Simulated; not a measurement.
# Ba2Zn2P2F2, PBE: a self-consistent calculation at fixed positions

Program: an electronic-structure code (development build), plane waves with its own PAW datasets. The cell matches entry 7203812 of the Crystallography Open Database, at 1.027 times its volume per atom.

## Input

Lengths are in Å, energies in eV and positions fractional. Keys for the starting density, mixing and convergence are left out.

```yaml
crystal:
  lattice:
    - [4.193473, 0.0, 0.0]
    - [0.0, 4.193473, 0.0]
    - [0.0, 0.0, 9.541924]
  atoms:
    - { symbol: Ba, position: [0.25, 0.25, 0.33177] }
    - { symbol: Ba, position: [0.75, 0.75, 0.66823] }
    - { symbol: Zn, position: [0.25, 0.75, 0.0] }
    - { symbol: Zn, position: [0.75, 0.25, 0.0] }
    - { symbol: P, position: [0.75, 0.75, 0.1491] }
    - { symbol: P, position: [0.25, 0.25, 0.8509] }
    - { symbol: F, position: [0.25, 0.75, 0.5] }
    - { symbol: F, position: [0.75, 0.25, 0.5] }
kpoints:
  mp_grid: { grid: [4, 4, 2], shift: [0.0, 0.0, 0.5] }
magnetization:
  spin_polarized: false
scf:
  occupations: { method: fermi_dirac }
  lower_state_search: "off"
hamiltonian:
  pseudopotentials: { kind: paw }
  xc: pbe
basis:
  ecutwfc: 420
```

## Result

- Free energy: -21674.8439 eV per cell, -2709.3555 eV per atom (its zero depends on the PAW datasets)
- Energy extrapolated to zero smearing: -21674.8379 eV per cell
- Valence electrons: 68
- k-points at the start of the run: 6
- Spin: not polarised

Electrons near each atom are the smooth valence density's integral over a sphere (radii in Å: Ba 1.40, Zn 1.40, P 1.39, F 0.96). The spheres may overlap, only waves up to 11 Å⁻¹ are summed, and the values aren't ionic charges.

| Atom | Electrons |
|---|---|
| Ba 1 | 7.36 |
| Ba 2 | 7.36 |
| Zn 3 | 11.30 |
| Zn 4 | 11.30 |
| P 5 | 4.56 |
| P 6 | 4.56 |
| F 7 | 6.71 |
| F 8 | 6.71 |

Long-wave Fourier components of the smooth valence density, as its integral over the cell times exp(-iG·r), in electrons:

| h k l | d, Å | Re | Im |
|---|---|---|---|
| 0 0 1 | 9.542 | 6.02 | 0.00 |
| 0 0 2 | 4.771 | 24.7 | 0.00 |
| 0 1 1 | 3.839 | -4.09 | 0.00 |
| 0 1 -1 | 3.839 | 4.09 | 0.00 |
| 1 0 1 | 3.839 | -4.09 | 0.00 |
| 1 0 -1 | 3.839 | 4.09 | 0.00 |
| 0 0 3 | 3.181 | 9.65 | 0.00 |
| 0 1 2 | 3.150 | 10.3 | 0.00 |
| 0 1 -2 | 3.150 | -10.3 | 0.00 |
| 1 0 2 | 3.150 | 10.3 | 0.00 |
| 1 0 -2 | 3.150 | -10.3 | 0.00 |
| 1 1 0 | 2.965 | 17.4 | 0.00 |
| 1 -1 0 | 2.965 | -17.4 | 0.00 |
| 1 1 1 | 2.832 | 6.75 | 0.00 |

This state isn't known to be the ground state.
